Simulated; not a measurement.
# HgLa, PBEsol: a self-consistent calculation at fixed positions

Program: an electronic-structure code (development build), plane waves with its own PAW datasets. The cell is a known structure type with other elements put in, at an estimated volume. It was generated, and needn't be a real material.

## Input

Lengths are in Å, energies in eV and positions fractional. Keys for the starting density, mixing and convergence are left out.

```yaml
crystal:
  lattice:
    - [3.968072, 0.0, 0.0]
    - [0.0, 3.968072, 0.0]
    - [0.0, 0.0, 3.968072]
  atoms:
    - { symbol: Hg, position: [0.0, 0.0, 0.0] }
    - { symbol: La, position: [0.5, 0.5, 0.5] }
kpoints:
  mp_grid: { grid: [5, 5, 5], shift: [0.0, 0.0, 0.0] }
magnetization:
  spin_polarized: false
scf:
  occupations: { method: fermi_dirac, width: 0.0789 }
  lower_state_search: "off"
hamiltonian:
  pseudopotentials: { kind: paw }
  xc: pbesol
basis:
  ecutwfc: 420
```

## Result

- Free energy: -19830.3146 eV per cell, -9915.1573 eV per atom (its zero depends on the PAW datasets)
- Energy extrapolated to zero smearing: -19830.2923 eV per cell
- Valence electrons: 31
- k-points at the start of the run: 10
- Spin: not polarised

Electrons near each atom are the smooth valence density's integral over a sphere (radii in Å: Hg 1.40, La 1.40). The spheres may overlap, only waves up to 11 Å⁻¹ are summed, and the values aren't ionic charges.

| Atom | Electrons |
|---|---|
| Hg 1 | 18.60 |
| La 2 | 8.14 |

Long-wave Fourier components of the smooth valence density, as its integral over the cell times exp(-iG·r), in electrons:

| h k l | d, Å | Re | Im |
|---|---|---|---|
| 0 0 1 | 3.968 | 9.30 | 0.00 |
| 0 1 0 | 3.968 | 9.30 | 0.00 |
| 1 0 0 | 3.968 | 9.30 | 0.00 |
| 0 1 1 | 2.806 | 15.2 | 0.00 |
| 0 1 -1 | 2.806 | 15.2 | 0.00 |
| 1 0 1 | 2.806 | 15.2 | 0.00 |
| 1 0 -1 | 2.806 | 15.2 | 0.00 |
| 1 1 0 | 2.806 | 15.2 | 0.00 |
| 1 -1 0 | 2.806 | 15.2 | 0.00 |
| 1 1 1 | 2.291 | 7.03 | 0.00 |
| 1 1 -1 | 2.291 | 7.03 | 0.00 |
| 1 -1 1 | 2.291 | 7.03 | 0.00 |
| 1 -1 -1 | 2.291 | 7.03 | 0.00 |
| 0 0 2 | 1.984 | 8.99 | 0.00 |

This state isn't known to be the ground state.
